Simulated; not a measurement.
# Rb2Ag4Se4S, r2SCAN: a self-consistent calculation at fixed positions

Program: an electronic-structure code (development build), plane waves with its own PAW datasets. The cell is a crystal's, with a point defect. It was generated, and needn't be a real material.

## Input

Lengths are in Å, energies in eV and positions fractional. Keys for the starting density, mixing and convergence are left out.

```yaml
crystal:
  lattice:
    - [6.95144, 4.144223, 0.289794]
    - [-2.381535, 4.255747, -0.020559]
    - [4.921011, 0.05225, 8.20447]
  atoms:
    - { symbol: Rb, position: [0.013128, 0.994299, 0.011909] }
    - { symbol: Rb, position: [0.502346, 0.469858, 0.990937] }
    - { symbol: Ag, position: [0.34591, 0.3246, 0.63223] }
    - { symbol: Ag, position: [0.836122, 0.808806, 0.625335] }
    - { symbol: Ag, position: [0.134287, 0.195412, 0.382022] }
    - { symbol: Ag, position: [0.658322, 0.692696, 0.370346] }
    - { symbol: Se, position: [0.046001, 0.622236, 0.269035] }
    - { symbol: Se, position: [0.555818, 0.117926, 0.265423] }
    - { symbol: Se, position: [0.466549, 0.894591, 0.752999] }
    - { symbol: Se, position: [0.927151, 0.349042, 0.768517] }
    - { symbol: S, position: [0.222133, 0.744511, 0.509613] }
kpoints:
  mp_grid: { grid: [3, 4, 3], shift: [0.0, 0.0, 0.5] }
magnetization:
  spin_polarized: false
scf:
  occupations: { method: fermi_dirac }
hamiltonian:
  pseudopotentials: { kind: paw }
  xc: r2scan
total_charge: 2
basis:
  ecutwfc: 500
```

## Result

- Free energy: -59804.4332 eV per cell, -5436.7667 eV per atom (its zero depends on the PAW datasets)
- Energy extrapolated to zero smearing: -59804.2771 eV per cell
- Valence electrons: 162
- k-points at the start of the run: 19
- Spin: not polarised

Electrons near each atom are the smooth valence density's integral over a sphere (radii in Å: Rb 1.40, Ag 1.40, Se 1.40, S 1.32). The spheres may overlap, only waves up to 11 Å⁻¹ are summed, and the values aren't ionic charges.

| Atom | Electrons |
|---|---|
| Rb 1 | 7.44 |
| Rb 2 | 7.46 |
| Ag 3 | 17.70 |
| Ag 4 | 17.80 |
| Ag 5 | 17.73 |
| Ag 6 | 17.74 |
| Se 7 | 14.74 |
| Se 8 | 14.69 |
| Se 9 | 14.76 |
| Se 10 | 14.67 |
| S 11 | 4.80 |

Long-wave Fourier components of the smooth valence density, as its integral over the cell times exp(-iG·r), in electrons:

| h k l | d, Å | Re | Im |
|---|---|---|---|
| 0 0 1 | 8.034 | -40.7 | 1.07 |
| 1 0 1 | 7.427 | -2.14 | -0.38 |
| 1 0 0 | 7.021 | 1.08 | 0.98 |
| 0 1 -1 | 4.678 | -2.91 | -7.46 |
| 0 1 0 | 4.652 | 1.31 | 1.31 |
| 1 0 2 | 4.615 | 1.43 | -5.04 |
| 1 0 -1 | 4.326 | -1.01 | 6.62 |
| 1 1 0 | 4.226 | -40.3 | 1.37 |
| 1 -1 1 | 4.123 | -37.6 | -1.15 |
| 2 0 1 | 4.038 | -42.1 | 0.15 |
| 0 0 2 | 4.017 | -36.1 | 8.18 |
| 1 1 1 | 3.784 | 38.5 | -1.89 |
| 1 -1 2 | 3.736 | 37.0 | -11.1 |
| 2 0 2 | 3.713 | 24.0 | 6.84 |

This state isn't known to be the ground state.
